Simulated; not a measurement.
# Cr2P2O6, a composed functional: a self-consistent calculation at fixed positions

Program: an electronic-structure code (development build), plane waves with its own PAW datasets. The cell is a known structure type with other elements put in, at an estimated volume. It was generated, and needn't be a real material.

## Input

Lengths are in Å, energies in eV and positions fractional. Keys for the starting density, mixing and convergence are left out.

```yaml
crystal:
  lattice:
    - [2.51620614, 4.35819324, 0.0]
    - [-2.51620614, 4.35819324, 0.0]
    - [0.0, -2.90546282, 5.51413653]
  atoms:
    - { symbol: Cr, position: [0.0, 0.0, 0.0] }
    - { symbol: Cr, position: [0.5, 0.5, 0.5] }
    - { symbol: P, position: [0.25, 0.25, 0.75] }
    - { symbol: P, position: [0.75, 0.75, 0.25] }
    - { symbol: O, position: [0.5244, 0.9756, 0.75] }
    - { symbol: O, position: [0.25, 0.5244, 0.75] }
    - { symbol: O, position: [0.9756, 0.25, 0.75] }
    - { symbol: O, position: [0.4756, 0.0244, 0.25] }
    - { symbol: O, position: [0.75, 0.4756, 0.25] }
    - { symbol: O, position: [0.0244, 0.75, 0.25] }
kpoints:
  mp_grid: { grid: [4, 4, 3], shift: [0.5, 0.5, 0.5] }
magnetization:
  spin_polarized: false
scf:
  occupations: { method: fermi_dirac }
  lower_state_search: "off"
hamiltonian:
  pseudopotentials: { kind: paw }
  xc: { exchange: slater, correlation: lda }
basis:
  ecutwfc: 420
```

## Result

- Free energy: -11418.7728 eV per cell, -1141.8773 eV per atom (its zero depends on the PAW datasets)
- Energy extrapolated to zero smearing: -11418.4721 eV per cell
- Valence electrons: 74
- k-points at the start of the run: 16
- Spin: not polarised

Electrons near each atom are the smooth valence density's integral over a sphere (radii in Å: Cr 1.40, P 1.39, O 0.95). The spheres may overlap, only waves up to 11 Å⁻¹ are summed, and the values aren't ionic charges.

| Atom | Electrons |
|---|---|
| Cr 1 | 12.97 |
| Cr 2 | 12.97 |
| P 3 | 10.99 |
| P 4 | 10.99 |
| O 5 | 6.00 |
| O 6 | 6.00 |
| O 7 | 6.00 |
| O 8 | 6.00 |
| O 9 | 6.00 |
| O 10 | 6.00 |

Long-wave Fourier components of the smooth valence density, as its integral over the cell times exp(-iG·r), in electrons:

| h k l | d, Å | Re | Im |
|---|---|---|---|
| 0 1 -1 | 3.856 | 9.66 | 0.00 |
| 1 1 0 | 3.856 | 9.66 | 0.00 |
| 1 0 -1 | 3.856 | 9.66 | 0.00 |
| 0 1 1 | 3.000 | 28.2 | 0.00 |
| 1 1 -2 | 3.000 | 28.2 | 0.00 |
| 1 0 1 | 3.000 | 28.2 | 0.00 |
| 0 0 2 | 2.757 | -10.1 | 0.00 |
| 1 2 -1 | 2.516 | 8.65 | 0.00 |
| 1 -1 0 | 2.516 | 8.65 | 0.00 |
| 2 1 -1 | 2.516 | 8.65 | 0.00 |
| 1 2 -2 | 2.289 | 16.2 | 0.00 |
| 1 2 0 | 2.289 | -16.2 | 0.00 |
| 1 -1 1 | 2.289 | -16.2 | 0.00 |
| 1 -1 -1 | 2.289 | 16.2 | 0.00 |

This state isn't known to be the ground state.
